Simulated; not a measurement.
# Ca2Cu2Cd4, RPBE: a self-consistent calculation at fixed positions

Program: an electronic-structure code (development build), plane waves with its own PAW datasets. The cell is a known structure type with other elements put in, at an estimated volume. It was generated, and needn't be a real material.

## Input

Lengths are in Å, energies in eV and positions fractional. Keys for the starting density, mixing and convergence are left out.

```yaml
crystal:
  lattice:
    - [4.24669865, 0.0, 0.0]
    - [0.0, 4.24669865, 0.0]
    - [0.0, 0.0, 10.45631617]
  atoms:
    - { symbol: Ca, position: [0.0, 0.5, 0.724] }
    - { symbol: Ca, position: [0.5, 0.0, 0.276] }
    - { symbol: Cu, position: [0.0, 0.0, 0.0], spin: 1, spin_axis: [-0.80484, 0.40237, 0.43627] }
    - { symbol: Cu, position: [0.5, 0.5, 0.0], spin: 1, spin_axis: [-0.52323, 0.48997, 0.69726] }
    - { symbol: Cd, position: [0.0, 0.0, 0.5] }
    - { symbol: Cd, position: [0.5, 0.5, 0.5] }
    - { symbol: Cd, position: [0.0, 0.5, 0.1615] }
    - { symbol: Cd, position: [0.5, 0.0, 0.8385] }
kpoints:
  mp_grid: { grid: [4, 4, 2], shift: [0.5, 0.5, 0.5] }
magnetization:
  noncollinear: true
  spin_orbit: false
scf:
  occupations: { method: fermi_dirac }
hamiltonian:
  pseudopotentials: { kind: paw }
  xc: rpbe
basis:
  ecutwfc: 420
```

## Result

- Free energy: -49954.0652 eV per cell, -6244.2582 eV per atom (its zero depends on the PAW datasets)
- Energy extrapolated to zero smearing: -49954.0116 eV per cell
- Valence electrons: 138
- k-points at the start of the run: 3
- Spin: spinor wavefunctions, with every site's spin moment under 0.01 μB

Electrons near each atom are the smooth valence density's integral over a sphere (radii in Å: Ca 1.40, Cu 1.40, Cd 1.40). The spheres may overlap, only waves up to 11 Å⁻¹ are summed, and the values aren't ionic charges.

| Atom | Electrons |
|---|---|
| Ca 1 | 8.42 |
| Ca 2 | 8.42 |
| Cu 3 | 18.30 |
| Cu 4 | 18.30 |
| Cd 5 | 18.76 |
| Cd 6 | 18.76 |
| Cd 7 | 18.81 |
| Cd 8 | 18.81 |

Long-wave Fourier components of the smooth valence density, as its integral over the cell times exp(-iG·r), in electrons:

| h k l | d, Å | Re | Im |
|---|---|---|---|
| 0 0 1 | 10.456 | 15.9 | 0.00 |
| 0 0 2 | 5.228 | 38.8 | 0.00 |
| 0 1 1 | 3.935 | 0.00 | 13.3 |
| 0 1 -1 | 3.935 | 0.00 | -13.3 |
| 1 0 1 | 3.935 | 0.00 | -13.3 |
| 1 0 -1 | 3.935 | 0.00 | 13.3 |
| 0 0 3 | 3.485 | -22.0 | 0.00 |
| 0 1 2 | 3.296 | 0.00 | 29.3 |
| 0 1 -2 | 3.296 | 0.00 | -29.3 |
| 1 0 2 | 3.296 | 0.00 | -29.3 |
| 1 0 -2 | 3.296 | 0.00 | 29.3 |
| 1 1 0 | 3.003 | 18.0 | 0.00 |
| 1 -1 0 | 3.003 | 18.0 | 0.00 |
| 1 1 1 | 2.886 | -9.56 | 0.00 |

This state isn't known to be the ground state.
